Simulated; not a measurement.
# CdSi, r2SCAN: a self-consistent calculation at fixed positions

Program: an electronic-structure code (development build), plane waves with its own PAW datasets. The cell is a known structure type with other elements put in, at an estimated volume. It was generated, and needn't be a real material.

## Input

Lengths are in Å, energies in eV and positions fractional. Keys for the starting density, mixing and convergence are left out.

```yaml
crystal:
  lattice:
    - [0.0, 2.597035, 2.597035]
    - [2.597035, 0.0, 2.597035]
    - [2.597035, 2.597035, 0.0]
  atoms:
    - { symbol: Cd, position: [0.0, 0.0, 0.0] }
    - { symbol: Si, position: [0.5, 0.5, 0.5] }
kpoints:
  mp_grid: { grid: [6, 6, 6], shift: [0.0, 0.0, 0.0] }
magnetization:
  spin_polarized: false
scf:
  occupations: { method: fermi_dirac, width: 0.0473 }
  lower_state_search: "off"
hamiltonian:
  pseudopotentials: { kind: paw }
  xc: r2scan
basis:
  ecutwfc: 500
```

## Result

- Free energy: -8905.6850 eV per cell, -4452.8425 eV per atom (its zero depends on the PAW datasets)
- Energy extrapolated to zero smearing: -8905.6812 eV per cell
- Valence electrons: 24
- k-points at the start of the run: 16
- Spin: not polarised

Electrons near each atom are the smooth valence density's integral over a sphere (radii in Å: Cd 1.40, Si 1.40). The spheres may overlap, only waves up to 11 Å⁻¹ are summed, and the values aren't ionic charges.

| Atom | Electrons |
|---|---|
| Cd 1 | 19.09 |
| Si 2 | 3.37 |

Long-wave Fourier components of the smooth valence density, as its integral over the cell times exp(-iG·r), in electrons:

| h k l | d, Å | Re | Im |
|---|---|---|---|
| 0 0 1 | 2.999 | 12.4 | 0.00 |
| 0 1 0 | 2.999 | 12.4 | 0.00 |
| 1 0 0 | 2.999 | 12.4 | 0.00 |
| 1 1 1 | 2.999 | 12.4 | 0.00 |
| 0 1 1 | 2.597 | 12.6 | 0.00 |
| 1 0 1 | 2.597 | 12.6 | 0.00 |
| 1 1 0 | 2.597 | 12.6 | 0.00 |
| 0 1 -1 | 1.836 | 8.11 | 0.00 |
| 1 0 -1 | 1.836 | 8.11 | 0.00 |
| 1 1 2 | 1.836 | 8.11 | 0.00 |
| 1 2 1 | 1.836 | 8.11 | 0.00 |
| 1 -1 0 | 1.836 | 8.11 | 0.00 |
| 2 1 1 | 1.836 | 8.11 | 0.00 |
| 0 1 2 | 1.566 | 6.53 | 0.00 |

This state isn't known to be the ground state.
